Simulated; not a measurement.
# BrO6CBa2, r2SCAN: a self-consistent calculation at fixed positions

Program: an electronic-structure code (development build), plane waves with its own PAW datasets. The cell is a known structure type with other elements put in, at an estimated volume. It was generated, and needn't be a real material.

## Input

Lengths are in Å, energies in eV and positions fractional. Keys for the starting density, mixing and convergence are left out.

```yaml
crystal:
  lattice:
    - [0.0, 4.084882, 4.084882]
    - [4.084882, 0.0, 4.084882]
    - [4.084882, 4.084882, 0.0]
  atoms:
    - { symbol: Br, position: [0.5, 0.5, 0.5] }
    - { symbol: O, position: [0.765, 0.235, 0.235] }
    - { symbol: O, position: [0.235, 0.765, 0.235] }
    - { symbol: O, position: [0.235, 0.765, 0.765] }
    - { symbol: O, position: [0.765, 0.235, 0.765] }
    - { symbol: O, position: [0.235, 0.235, 0.765] }
    - { symbol: O, position: [0.765, 0.765, 0.235] }
    - { symbol: C, position: [0.0, 0.0, 0.0] }
    - { symbol: Ba, position: [0.25, 0.25, 0.25] }
    - { symbol: Ba, position: [0.75, 0.75, 0.75] }
kpoints:
  mp_grid: { grid: [4, 4, 4], shift: [0.0, 0.0, 0.0] }
magnetization:
  spin_polarized: false
scf:
  occupations: { method: fermi_dirac }
  lower_state_search: "off"
hamiltonian:
  pseudopotentials: { kind: paw }
  xc: r2scan
basis:
  ecutwfc: 500
```

## Result

- Free energy: -18375.7333 eV per cell, -1837.5733 eV per atom (its zero depends on the PAW datasets)
- Energy extrapolated to zero smearing: -18375.6752 eV per cell
- Valence electrons: 67
- k-points at the start of the run: 8
- Spin: not polarised

Electrons near each atom are the smooth valence density's integral over a sphere (radii in Å: Br 1.40, O 0.95, C 1.06, Ba 1.40). The spheres may overlap, only waves up to 11 Å⁻¹ are summed, and the values aren't ionic charges.

| Atom | Electrons |
|---|---|
| Br 1 | 6.03 |
| O 2 | 5.50 |
| O 3 | 5.50 |
| O 4 | 5.50 |
| O 5 | 5.50 |
| O 6 | 5.50 |
| O 7 | 5.50 |
| C 8 | 3.05 |
| Ba 9 | 7.37 |
| Ba 10 | 7.37 |

Long-wave Fourier components of the smooth valence density, as its integral over the cell times exp(-iG·r), in electrons:

| h k l | d, Å | Re | Im |
|---|---|---|---|
| 0 0 1 | 4.717 | 1.43 | 0.00 |
| 0 1 0 | 4.717 | 1.43 | 0.00 |
| 1 0 0 | 4.717 | 1.43 | 0.00 |
| 1 1 1 | 4.717 | 1.43 | 0.00 |
| 0 1 1 | 4.085 | 6.31 | 0.00 |
| 1 0 1 | 4.085 | 6.31 | 0.00 |
| 1 1 0 | 4.085 | 6.31 | 0.00 |
| 1 2 1 | 2.888 | 2.12 | 0.00 |
| 2 1 1 | 2.888 | 2.12 | 0.00 |
| 0 1 -1 | 2.888 | 2.12 | 0.00 |
| 1 0 -1 | 2.888 | 2.12 | 0.00 |
| 1 1 2 | 2.888 | 2.12 | 0.00 |
| 1 -1 0 | 2.888 | 2.12 | 0.00 |
| 0 1 2 | 2.463 | -0.90 | 0.00 |

This state isn't known to be the ground state.
